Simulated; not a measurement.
# Cs2Hg2F6, a composed functional: a self-consistent calculation at fixed positions

Program: an electronic-structure code (development build), plane waves with its own PAW datasets. The cell is a slab in vacuum. It was generated, and needn't be a real material.

## Input

Lengths are in Å, energies in eV and positions fractional. Keys for the starting density, mixing and convergence are left out.

```yaml
crystal:
  lattice:
    - [4.511989, 0.0, 0.0]
    - [0.005233, -6.413339, 0.0]
    - [0.0, 0.0, 16.616612]
  atoms:
    - { symbol: Cs, position: [0.010165, 0.878941, 0.047369] }
    - { symbol: Cs, position: [0.009732, 0.355916, 0.232679] }
    - { symbol: Hg, position: [0.490737, 0.366272, 0.052584] }
    - { symbol: Hg, position: [0.469352, 0.857294, 0.238936] }
    - { symbol: F, position: [0.497859, 0.620012, 0.143375] }
    - { symbol: F, position: [0.479496, 0.100734, 0.33809] }
    - { symbol: F, position: [0.014624, 0.375626, 0.045453] }
    - { symbol: F, position: [0.966686, 0.867562, 0.232766] }
    - { symbol: F, position: [0.492059, 0.11423, 0.141501] }
    - { symbol: F, position: [0.495928, 0.628921, 0.330004] }
kpoints:
  mp_grid: { grid: [4, 3, 1], shift: [0.5, 0.0, 0.0] }
magnetization:
  spin_polarized: false
scf:
  occupations: { method: fermi_dirac }
  lower_state_search: "off"
hamiltonian:
  pseudopotentials: { kind: paw }
  xc: { exchange: b88, correlation: lda }
basis:
  ecutwfc: 420
```

## Result

- Free energy: -44329.7510 eV per cell, -4432.9751 eV per atom (its zero depends on the PAW datasets)
- Energy extrapolated to zero smearing: -44329.6805 eV per cell
- Valence electrons: 100
- k-points at the start of the run: 6
- Spin: not polarised

Electrons near each atom are the smooth valence density's integral over a sphere (radii in Å: Cs 1.40, Hg 1.40, F 0.96). The spheres may overlap, only waves up to 11 Å⁻¹ are summed, and the values aren't ionic charges.

| Atom | Electrons |
|---|---|
| Cs 1 | 6.70 |
| Cs 2 | 6.72 |
| Hg 3 | 18.54 |
| Hg 4 | 18.46 |
| F 5 | 6.71 |
| F 6 | 6.57 |
| F 7 | 6.67 |
| F 8 | 6.69 |
| F 9 | 6.70 |
| F 10 | 6.62 |

Long-wave Fourier components of the smooth valence density, as its integral over the cell times exp(-iG·r), in electrons:

| h k l | d, Å | Re | Im |
|---|---|---|---|
| 0 0 1 | 16.617 | 37.9 | -68.9 |
| 0 0 2 | 8.308 | -15.4 | -26.4 |
| 0 1 0 | 6.413 | 0.55 | 1.15 |
| 0 1 1 | 5.983 | -0.63 | -20.1 |
| 0 1 -1 | 5.983 | -21.0 | -3.64 |
| 0 0 3 | 5.539 | 11.3 | -1.52 |
| 0 1 2 | 5.077 | -26.4 | -18.2 |
| 0 1 -2 | 5.077 | -13.7 | -30.3 |
| 1 0 0 | 4.512 | -33.6 | -5.23 |
| 1 0 1 | 4.354 | -8.84 | 24.9 |
| 1 0 -1 | 4.354 | -1.52 | -28.0 |
| 0 1 3 | 4.192 | -31.3 | 9.40 |
| 0 1 -3 | 4.192 | 15.2 | -27.8 |
| 0 0 4 | 4.154 | 15.3 | -21.4 |

This state isn't known to be the ground state.
